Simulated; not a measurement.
# S2Au3Cs, PBE with spin-orbit coupling: a self-consistent calculation at fixed positions

Program: an electronic-structure code (development build), plane waves with its own PAW datasets. The cell is strained, with displaced atoms. It was generated, and needn't be a real material.

## Input

Lengths are in Å, energies in eV and positions fractional. Keys for the starting density, mixing and convergence are left out.

```yaml
crystal:
  lattice:
    - [6.265505, 0.006494, 0.056049]
    - [-3.127129, 5.37982, -0.009293]
    - [0.045983, 0.017745, 5.212682]
  atoms:
    - { symbol: S, position: [0.659613, 0.317672, 0.280954] }
    - { symbol: S, position: [0.307335, 0.637007, 0.719714] }
    - { symbol: Au, position: [0.486537, 0.967339, 0.99953] }
    - { symbol: Au, position: [2.0e-06, 0.471647, 0.013386] }
    - { symbol: Au, position: [0.517997, 0.531857, 0.008296] }
    - { symbol: Cs, position: [0.003936, 0.001216, 0.477899] }
kpoints:
  mp_grid: { grid: [4, 4, 4], shift: [0.5, 0.0, 0.5] }
magnetization:
  noncollinear: true
  spin_orbit: true
scf:
  occupations: { method: fermi_dirac }
hamiltonian:
  pseudopotentials: { kind: paw_fr }
  xc: pbe
basis:
  ecutwfc: 420
```

## Result

- Free energy: -47042.2448 eV per cell, -7840.3741 eV per atom (its zero depends on the PAW datasets)
- Energy extrapolated to zero smearing: -47042.2448 eV per cell
- Valence electrons: 78
- k-points at the start of the run: 32
- Spin: spinor wavefunctions, with every site's spin moment under 0.01 μB

Electrons near each atom are the smooth valence density's integral over a sphere (radii in Å: S 1.32, Au 1.40, Cs 1.40). The spheres may overlap, only waves up to 11 Å⁻¹ are summed, and the values aren't ionic charges.

| Atom | Electrons |
|---|---|
| S 1 | 5.47 |
| S 2 | 5.63 |
| Au 3 | 17.92 |
| Au 4 | 18.02 |
| Au 5 | 17.90 |
| Cs 6 | 6.68 |

Long-wave Fourier components of the smooth valence density, as the integral over the cell of the density times exp(-iG·r), in electrons:

| h k l | d, Å | Re | Im |
|---|---|---|---|
| 1 0 0 | 5.419 | -14.1 | -0.11 |
| 1 -1 0 | 5.410 | -14.6 | 6.30 |
| 0 1 0 | 5.383 | -14.8 | 2.87 |
| 0 0 1 | 5.212 | 40.2 | -2.96 |
| 1 0 1 | 3.792 | -11.2 | 0.11 |
| 1 -1 1 | 3.776 | -22.7 | 5.39 |
| 0 1 1 | 3.757 | -22.8 | 3.73 |
| 0 1 -1 | 3.732 | -11.2 | 2.80 |
| 1 -1 -1 | 3.731 | -11.4 | 5.33 |
| 1 0 -1 | 3.722 | -23.3 | 0.99 |
| 2 -1 0 | 3.132 | -3.23 | 2.27 |
| 1 1 0 | 3.117 | -3.49 | -8.10 |
| 1 -2 0 | 3.111 | -3.16 | -4.79 |
| 2 0 0 | 2.710 | 31.3 | -1.21 |

This state isn't known to be the ground state.
